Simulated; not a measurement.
# La4K4Pt4, a composed functional: a self-consistent calculation at fixed positions

Program: an electronic-structure code (development build), plane waves with its own PAW datasets. The cell is a known structure type with other elements put in, at an estimated volume. It was generated, and needn't be a real material.

## Input

Lengths are in Å, energies in eV and positions fractional. Keys for the starting density, mixing and convergence are left out.

```yaml
crystal:
  lattice:
    - [8.13162, 0.0, 0.0]
    - [0.0, 5.013216, 0.0]
    - [0.0, 0.0, 8.596833]
  atoms:
    - { symbol: La, position: [0.0088, 0.25, 0.6911] }
    - { symbol: La, position: [0.4912, 0.75, 0.1911] }
    - { symbol: La, position: [0.5088, 0.25, 0.8089] }
    - { symbol: La, position: [0.9912, 0.75, 0.3089] }
    - { symbol: K, position: [0.1704, 0.25, 0.0788] }
    - { symbol: K, position: [0.3296, 0.75, 0.5788] }
    - { symbol: K, position: [0.6704, 0.25, 0.4212] }
    - { symbol: K, position: [0.8296, 0.75, 0.9212] }
    - { symbol: Pt, position: [0.2983, 0.25, 0.4014] }
    - { symbol: Pt, position: [0.2017, 0.75, 0.9014] }
    - { symbol: Pt, position: [0.7983, 0.25, 0.0986] }
    - { symbol: Pt, position: [0.7017, 0.75, 0.5986] }
kpoints:
  mp_grid: { grid: [3, 4, 2], shift: [0.0, 0.0, 0.5] }
magnetization:
  spin_polarized: false
scf:
  occupations: { method: fermi_dirac }
  lower_state_search: "off"
hamiltonian:
  pseudopotentials: { kind: paw }
  xc: { exchange: { rpw86: 0.67, pbe: 0.33 }, correlation: pbe }
basis:
  ecutwfc: 420
```

## Result

- Free energy: -81653.9831 eV per cell, -6804.4986 eV per atom (its zero depends on the PAW datasets)
- Energy extrapolated to zero smearing: -81653.7959 eV per cell
- Valence electrons: 152
- k-points at the start of the run: 6
- Spin: not polarised

Electrons near each atom are the smooth valence density's integral over a sphere (radii in Å: La 1.40, K 1.40, Pt 1.40). The spheres may overlap, only waves up to 11 Å⁻¹ are summed, and the values aren't ionic charges.

| Atom | Electrons |
|---|---|
| La 1 | 8.11 |
| La 2 | 8.11 |
| La 3 | 8.11 |
| La 4 | 8.11 |
| K 5 | 8.05 |
| K 6 | 8.05 |
| K 7 | 8.05 |
| K 8 | 8.05 |
| Pt 9 | 16.85 |
| Pt 10 | 16.85 |
| Pt 11 | 16.85 |
| Pt 12 | 16.85 |

Long-wave Fourier components of the smooth valence density, as its integral over the cell times exp(-iG·r), in electrons:

| h k l | d, Å | Re | Im |
|---|---|---|---|
| 1 0 1 | 5.907 | 16.3 | 0.00 |
| 1 0 -1 | 5.907 | 16.3 | 0.00 |
| 0 1 1 | 4.331 | -21.6 | 0.00 |
| 0 1 -1 | 4.331 | 21.6 | 0.00 |
| 0 0 2 | 4.298 | 14.0 | 0.00 |
| 2 0 0 | 4.066 | -34.7 | 0.00 |
| 1 1 1 | 3.822 | 22.6 | 0.00 |
| 1 1 -1 | 3.822 | 22.6 | 0.00 |
| 1 -1 1 | 3.822 | -22.6 | 0.00 |
| 1 -1 -1 | 3.822 | -22.6 | 0.00 |
| 1 0 2 | 3.800 | 28.8 | 0.00 |
| 1 0 -2 | 3.800 | -28.8 | 0.00 |
| 2 0 1 | 3.675 | 9.75 | 0.00 |
| 2 0 -1 | 3.675 | -9.75 | 0.00 |

This state isn't known to be the ground state.
